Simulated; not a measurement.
# Mg2In2, PBE: a self-consistent calculation at fixed positions

Program: an electronic-structure code (development build), plane waves with its own PAW datasets. The cell is strained, with displaced atoms. It was generated, and needn't be a real material.

## Input

Lengths are in Å, energies in eV and positions fractional. Keys for the starting density, mixing and convergence are left out.

```yaml
crystal:
  lattice:
    - [4.613579, 0.002573, -0.046419]
    - [0.002573, 4.594379, -0.011894]
    - [-0.044513, -0.011406, 4.461075]
  atoms:
    - { symbol: Mg, position: [0.00668, 0.50237, 0.496434] }
    - { symbol: Mg, position: [0.498303, 0.996745, 0.486757] }
    - { symbol: In, position: [0.987127, 0.018129, 0.988055] }
    - { symbol: In, position: [0.492234, 0.5022, 0.003484] }
kpoints:
  mp_grid: { grid: [4, 4, 4], shift: [0.0, 0.5, 0.5] }
magnetization:
  spin_polarized: false
scf:
  occupations: { method: methfessel_paxton, width: 0.1596 }
  lower_state_search: "off"
hamiltonian:
  pseudopotentials: { kind: paw }
  xc: pbe
basis:
  ecutwfc: 420
```

## Result

- Free energy: -15043.6490 eV per cell, -3760.9122 eV per atom (its zero depends on the PAW datasets)
- Energy extrapolated to zero smearing: -15043.6476 eV per cell
- Valence electrons: 46
- k-points at the start of the run: 32
- Spin: not polarised

Electrons near each atom are the smooth valence density's integral over a sphere (radii in Å: Mg 1.40, In 1.40). The spheres may overlap, only waves up to 11 Å⁻¹ are summed, and the values aren't ionic charges.

| Atom | Electrons |
|---|---|
| Mg 1 | 8.83 |
| Mg 2 | 8.83 |
| In 3 | 11.46 |
| In 4 | 11.46 |

Long-wave Fourier components of the smooth valence density, as the integral over the cell of the density times exp(-iG·r), in electrons:

| h k l | d, Å | Re | Im |
|---|---|---|---|
| 1 0 0 | 4.613 | -0.03 | -0.12 |
| 0 1 0 | 4.594 | -0.06 | -0.70 |
| 0 0 1 | 4.460 | 3.36 | -0.34 |
| 1 1 0 | 3.257 | 1.59 | 0.20 |
| 1 -1 0 | 3.253 | 1.41 | 2.35 |
| 1 0 -1 | 3.239 | 0.02 | -0.58 |
| 0 1 -1 | 3.208 | -0.13 | -1.38 |
| 0 1 1 | 3.192 | 0.04 | -0.72 |
| 1 0 1 | 3.175 | -0.12 | 1.84 |
| 1 1 -1 | 2.653 | 26.6 | -1.22 |
| 1 -1 -1 | 2.642 | 26.5 | 0.41 |
| 1 -1 1 | 2.615 | 26.1 | 2.47 |
| 1 1 1 | 2.608 | 26.3 | 0.89 |
| 2 0 0 | 2.306 | 23.7 | 1.08 |

This state isn't known to be the ground state.
